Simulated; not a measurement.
# In2HgSe4, PBE: a self-consistent calculation at fixed positions

Program: an electronic-structure code (development build), plane waves with its own PAW datasets. The cell is a known structure type with other elements put in, at an estimated volume. It was generated, and needn't be a real material.

## Input

Lengths are in Å, energies in eV and positions fractional. Keys for the starting density, mixing and convergence are left out.

```yaml
crystal:
  lattice:
    - [0.0, 5.933774, 0.0]
    - [5.933774, 0.0, 0.0]
    - [2.966887, 2.966887, -5.582405]
  atoms:
    - { symbol: In, position: [0.75, 0.25, 0.5] }
    - { symbol: Hg, position: [0.0, 0.0, 0.0] }
    - { symbol: Se, position: [0.403, 0.413, 0.724] }
    - { symbol: Se, position: [0.587, 0.127, 0.276] }
    - { symbol: Se, position: [0.873, 0.863, 0.724] }
    - { symbol: Se, position: [0.137, 0.597, 0.276] }
    - { symbol: In, position: [0.5, 0.5, 0.0] }
kpoints:
  mp_grid: { grid: [4, 4, 3], shift: [0.0, 0.0, 0.0] }
magnetization:
  spin_polarized: false
scf:
  occupations: { method: fermi_dirac }
  lower_state_search: "off"
hamiltonian:
  pseudopotentials: { kind: paw }
  xc: pbe
basis:
  ecutwfc: 420
```

## Result

- Free energy: -46887.8140 eV per cell, -6698.2591 eV per atom (its zero depends on the PAW datasets)
- Energy extrapolated to zero smearing: -46887.8132 eV per cell
- Valence electrons: 110
- k-points at the start of the run: 26
- Spin: not polarised

Electrons near each atom are the smooth valence density's integral over a sphere (radii in Å: In 1.40, Hg 1.40, Se 1.40). The spheres may overlap, only waves up to 11 Å⁻¹ are summed, and the values aren't ionic charges.

| Atom | Electrons |
|---|---|
| In 1 | 11.72 |
| Hg 2 | 18.51 |
| Se 3 | 15.11 |
| Se 4 | 15.11 |
| Se 5 | 15.11 |
| Se 6 | 15.11 |
| In 7 | 11.74 |

Long-wave Fourier components of the smooth valence density, as its integral over the cell times exp(-iG·r), in electrons:

| h k l | d, Å | Re | Im |
|---|---|---|---|
| 0 0 1 | 5.582 | 7.95 | 0.00 |
| 0 1 0 | 5.240 | 1.86 | -9.10 |
| 0 1 1 | 5.240 | 1.86 | 9.10 |
| 1 0 0 | 5.240 | 1.86 | 9.10 |
| 1 0 1 | 5.240 | 1.86 | -9.10 |
| 1 1 1 | 4.196 | 16.1 | 0.00 |
| 1 -1 0 | 4.196 | 16.1 | 0.00 |
| 1 1 0 | 3.354 | 30.0 | 45.3 |
| 1 1 2 | 3.354 | 30.0 | -45.3 |
| 1 -1 1 | 3.354 | 30.0 | 45.3 |
| 1 -1 -1 | 3.354 | 30.0 | -45.3 |
| 0 1 2 | 3.153 | 10.0 | -8.42 |
| 0 1 -1 | 3.153 | 10.0 | 8.42 |
| 1 0 2 | 3.153 | 10.0 | 8.42 |

This state isn't known to be the ground state.
